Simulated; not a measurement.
# AgO, r2SCAN: a self-consistent calculation at fixed positions

Program: an electronic-structure code (development build), plane waves with its own PAW datasets. The system is an isolated atom, molecule or cluster in a periodic box.

## Input

Lengths are in Å, energies in eV and positions fractional. Keys for the starting density, mixing and convergence are left out.

```yaml
crystal:
  lattice:
    - [12.244583, 0.0, 0.0]
    - [0.0, 9.888441, 0.0]
    - [0.0, 0.0, 10.076903]
  atoms:
    - { symbol: Ag, position: [0.892626, 0.666857, 0.830465] }
    - { symbol: O, position: [0.690324, 0.597126, 0.694726] }
kpoints:
  mp_grid: { grid: [1, 1, 1], shift: [0.0, 0.0, 0.0] }
magnetization:
  spin_polarized: false
scf:
  occupations: { method: fermi_dirac }
  lower_state_search: "off"
hamiltonian:
  pseudopotentials: { kind: paw }
  xc: r2scan
basis:
  ecutwfc: 500
```

## Result

- Free energy: -8163.8825 eV per cell, -4081.9413 eV per atom (its zero depends on the PAW datasets)
- Energy extrapolated to zero smearing: -8163.7678 eV per cell
- Valence electrons: 25
- k-points at the start of the run: 1
- Spin: not polarised

Electrons near each atom are the smooth valence density's integral over a sphere (radii in Å: Ag 1.40, O 0.95). The spheres may overlap, only waves up to 11 Å⁻¹ are summed, and the values aren't ionic charges.

| Atom | Electrons |
|---|---|
| Ag 1 | 17.68 |
| O 2 | 5.19 |

Long-wave Fourier components of the smooth valence density, as its integral over the cell times exp(-iG·r), in electrons:

| h k l | d, Å | Re | Im |
|---|---|---|---|
| 1 0 0 | 12.245 | 11.8 | 17.2 |
| 0 0 1 | 10.077 | 6.52 | 21.5 |
| 0 1 0 | 9.888 | -14.0 | 19.0 |
| 1 0 1 | 7.781 | -7.55 | 13.2 |
| 1 0 -1 | 7.781 | 22.2 | -6.46 |
| 1 1 0 | 7.693 | -17.6 | 0.43 |
| 1 -1 0 | 7.693 | 7.69 | -20.6 |
| 0 1 1 | 7.058 | -18.8 | -6.09 |
| 0 1 -1 | 7.058 | 13.8 | 18.2 |
| 2 0 0 | 6.122 | -0.64 | 12.5 |
| 1 1 1 | 6.115 | -7.11 | -10.1 |
| 1 1 -1 | 6.115 | -7.08 | 19.9 |
| 1 -1 1 | 6.115 | 17.2 | -0.13 |
| 1 -1 -1 | 6.115 | -18.0 | -13.7 |

This state isn't known to be the ground state.
